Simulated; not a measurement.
# C2K2B3BiO6, PBE: a self-consistent calculation at fixed positions

Program: an electronic-structure code (development build), plane waves with its own PAW datasets. The cell is a stack of two films. It was generated, and needn't be a real material.

## Input

Lengths are in Å, energies in eV and positions fractional. Keys for the starting density, mixing and convergence are left out.

```yaml
crystal:
  lattice:
    - [7.596813, 0.018079, -0.078117]
    - [1.005046, 4.155946, -0.020638]
    - [-0.087188, -0.021135, 8.323166]
  atoms:
    - { symbol: C, position: [0.998552, 0.45174, 0.436308] }
    - { symbol: C, position: [0.419165, 0.821484, 0.181486] }
    - { symbol: K, position: [0.13045, 0.367581, 0.065603] }
    - { symbol: K, position: [0.711648, 0.111657, 0.318994] }
    - { symbol: B, position: [0.110166, 0.545916, 0.700255] }
    - { symbol: B, position: [0.915445, 0.094791, 0.681502] }
    - { symbol: B, position: [0.352261, 0.756151, 0.88303] }
    - { symbol: Bi, position: [0.569694, 0.78129, 0.58252] }
    - { symbol: O, position: [0.068673, 0.250061, 0.718663] }
    - { symbol: O, position: [0.180675, 0.628879, 0.847457] }
    - { symbol: O, position: [0.712494, 0.294351, 0.606164] }
    - { symbol: O, position: [0.510347, 0.853487, 0.792636] }
    - { symbol: O, position: [0.267368, 0.573596, 0.599131] }
    - { symbol: O, position: [0.920951, 0.800122, 0.671271] }
kpoints:
  mp_grid: { grid: [3, 4, 2], shift: [0.5, 0.5, 0.5] }
magnetization:
  spin_polarized: false
scf:
  occupations: { method: fermi_dirac }
  lower_state_search: "off"
hamiltonian:
  pseudopotentials: { kind: paw }
  xc: pbe
basis:
  ecutwfc: 420
```

## Result

- Free energy: -19832.1163 eV per cell, -1416.5797 eV per atom (its zero depends on the PAW datasets)
- Energy extrapolated to zero smearing: -19831.9615 eV per cell
- Valence electrons: 86
- k-points at the start of the run: 12
- Spin: not polarised

Electrons near each atom are the smooth valence density's integral over a sphere (radii in Å: C 1.06, K 1.40, B 1.15, Bi 1.40, O 0.95). The spheres may overlap, only waves up to 11 Å⁻¹ are summed, and the values aren't ionic charges.

| Atom | Electrons |
|---|---|
| C 1 | 2.99 |
| C 2 | 3.03 |
| K 3 | 7.94 |
| K 4 | 7.89 |
| B 5 | 5.15 |
| B 6 | 4.59 |
| B 7 | 2.91 |
| Bi 8 | 13.10 |
| O 9 | 5.93 |
| O 10 | 5.92 |
| O 11 | 5.68 |
| O 12 | 5.84 |
| O 13 | 5.62 |
| O 14 | 6.02 |

Long-wave Fourier components of the smooth valence density, as its integral over the cell times exp(-iG·r), in electrons:

| h k l | d, Å | Re | Im |
|---|---|---|---|
| 0 0 1 | 8.322 | -17.9 | 25.9 |
| 1 0 0 | 7.379 | -0.44 | -1.57 |
| 1 0 -1 | 5.574 | 0.61 | -20.5 |
| 1 0 1 | 5.470 | 11.2 | -14.7 |
| 0 0 2 | 4.161 | -7.68 | -18.0 |
| 0 1 0 | 4.154 | -3.98 | 9.28 |
| 1 1 0 | 4.054 | -6.64 | -0.73 |
| 0 1 -1 | 3.724 | 11.2 | 0.45 |
| 0 1 1 | 3.709 | -14.4 | -7.32 |
| 2 0 0 | 3.689 | 3.30 | -17.7 |
| 1 1 -1 | 3.667 | -6.68 | 0.13 |
| 1 0 -2 | 3.654 | -3.93 | -2.45 |
| 1 1 1 | 3.623 | -1.21 | -0.58 |
| 1 0 2 | 3.595 | -1.50 | -2.05 |

This state isn't known to be the ground state.
